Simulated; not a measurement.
# BiRe, a composed functional: a self-consistent calculation at fixed positions

Program: an electronic-structure code (development build), plane waves with its own PAW datasets. The cell is a known structure type with other elements put in, then strained and with its atoms displaced. It was generated, and needn't be a real material.

## Input

Lengths are in Å, energies in eV and positions fractional. Keys for the starting density, mixing and convergence are left out.

```yaml
crystal:
  lattice:
    - [-0.000511, 2.882882, 2.884636]
    - [2.881979, -0.000334, 2.884458]
    - [2.884006, 2.884731, -0.002361]
  atoms:
    - { symbol: Bi, position: [0.972393, 0.090021, 0.936186] }
    - { symbol: Re, position: [0.471797, 0.581506, 0.456047] }
kpoints:
  mp_grid: { grid: [5, 5, 5], shift: [0.0, 0.0, 0.0] }
magnetization:
  spin_polarized: false
scf:
  occupations: { method: fermi_dirac }
  lower_state_search: "off"
hamiltonian:
  pseudopotentials: { kind: paw }
  xc: { exchange: { rpw86: 0.51, pbe: 0.49 }, correlation: lda }
basis:
  ecutwfc: 420
```

## Result

- Free energy: -23528.3065 eV per cell, -11764.1532 eV per atom (its zero depends on the PAW datasets)
- Energy extrapolated to zero smearing: -23528.2283 eV per cell
- Valence electrons: 30
- k-points at the start of the run: 63
- Spin: not polarised

Electrons near each atom are the smooth valence density's integral over a sphere (radii in Å: Bi 1.40, Re 1.40). The spheres may overlap, only waves up to 11 Å⁻¹ are summed, and the values aren't ionic charges.

| Atom | Electrons |
|---|---|
| Bi 1 | 13.03 |
| Re 2 | 13.49 |

Long-wave Fourier components of the smooth valence density, as its integral over the cell times exp(-iG·r), in electrons:

| h k l | d, Å | Re | Im |
|---|---|---|---|
| 0 0 1 | 3.333 | -0.74 | 0.95 |
| 1 0 0 | 3.330 | -0.38 | -0.10 |
| 0 1 0 | 3.330 | -0.58 | -0.22 |
| 1 1 1 | 3.329 | -0.37 | 0.63 |
| 1 1 0 | 2.886 | 14.4 | -5.48 |
| 1 0 1 | 2.884 | 13.4 | 7.54 |
| 0 1 1 | 2.883 | 15.1 | -3.09 |
| 0 1 -1 | 2.041 | 5.94 | -7.11 |
| 1 0 -1 | 2.041 | 9.16 | -1.49 |
| 1 1 2 | 2.040 | 8.81 | 2.83 |
| 2 1 1 | 2.039 | 9.18 | 1.38 |
| 1 2 1 | 2.039 | 7.85 | -4.96 |
| 1 -1 0 | 2.038 | 7.01 | 6.07 |
| 1 1 -1 | 1.741 | -0.53 | -0.35 |

This state isn't known to be the ground state.
